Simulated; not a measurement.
# Sr2V2O6, r2SCAN: a self-consistent calculation at fixed positions

Program: an electronic-structure code (development build), plane waves with its own PAW datasets. The cell matches entry 1512118 of the Crystallography Open Database, at 1.036 times its volume per atom.

## Input

Lengths are in Å, energies in eV and positions fractional. Keys for the starting density, mixing and convergence are left out.

```yaml
crystal:
  lattice:
    - [3.8886166, 0.0, 3.8886166]
    - [0.0, 3.8886166, 0.0]
    - [3.8886166, 0.0, -3.8886166]
  atoms:
    - { symbol: Sr, position: [0.0, 0.0, 0.0] }
    - { symbol: Sr, position: [0.5, 0.0, 0.5] }
    - { symbol: V, position: [0.0, 0.5, 0.5] }
    - { symbol: V, position: [0.5, 0.5, 0.0] }
    - { symbol: O, position: [0.0, 0.0, 0.5] }
    - { symbol: O, position: [0.5, 0.0, 0.0] }
    - { symbol: O, position: [0.25, 0.5, 0.75] }
    - { symbol: O, position: [0.75, 0.5, 0.25] }
    - { symbol: O, position: [0.25, 0.5, 0.25] }
    - { symbol: O, position: [0.75, 0.5, 0.75] }
kpoints:
  mp_grid: { grid: [4, 5, 4], shift: [0.0, 0.0, 0.0] }
magnetization:
  spin_polarized: true
scf:
  occupations: { method: fermi_dirac, width: 0.0292 }
hamiltonian:
  pseudopotentials: { kind: paw }
  xc: r2scan
basis:
  ecutwfc: 500
```

## Result

- Free energy: -16370.5811 eV per cell, -1637.0581 eV per atom (its zero depends on the PAW datasets)
- Energy extrapolated to zero smearing: -16370.5785 eV per cell
- Valence electrons: 82
- k-points at the start of the run: 18
- Spin: collinear
- Total spin moment of the cell: about 2.0 μB

Electrons near each atom are the smooth valence density's integral over a sphere (radii in Å: Sr 1.40, V 1.40, O 0.95). The spheres may overlap, only waves up to 11 Å⁻¹ are summed, and the values aren't ionic charges. The spin moments are the program's own, from other spheres that don't overlap.

| Atom | Electrons | Spin moment, μB |
|---|---|---|
| Sr 1 | 8.04 | 0.00 |
| Sr 2 | 8.04 | 0.00 |
| V 3 | 13.22 | 0.84 |
| V 4 | 13.22 | 0.84 |
| O 5 | 5.75 | -0.03 |
| O 6 | 5.75 | -0.03 |
| O 7 | 5.75 | -0.03 |
| O 8 | 5.75 | -0.03 |
| O 9 | 5.75 | -0.03 |
| O 10 | 5.75 | -0.03 |

Long-wave Fourier components of the smooth valence density, as its integral over the cell times exp(-iG·r), in electrons:

| h k l | d, Å | Re | Im |
|---|---|---|---|
| 1 0 1 | 3.889 | -17.3 | 0.00 |
| 0 1 0 | 3.889 | -17.3 | 0.00 |
| 1 0 -1 | 3.889 | -17.3 | 0.00 |
| 1 1 1 | 2.750 | 15.0 | 0.00 |
| 1 -1 1 | 2.750 | 15.0 | 0.00 |
| 2 0 0 | 2.750 | 15.0 | 0.00 |
| 0 0 2 | 2.750 | 15.0 | 0.00 |
| 1 1 -1 | 2.750 | 15.0 | 0.00 |
| 1 -1 -1 | 2.750 | 15.0 | 0.00 |
| 2 1 0 | 2.245 | 14.3 | 0.00 |
| 2 -1 0 | 2.245 | 14.3 | 0.00 |
| 0 1 2 | 2.245 | 14.3 | 0.00 |
| 0 1 -2 | 2.245 | 14.3 | 0.00 |
| 2 0 2 | 1.944 | 32.7 | 0.00 |

This state isn't known to be the ground state.
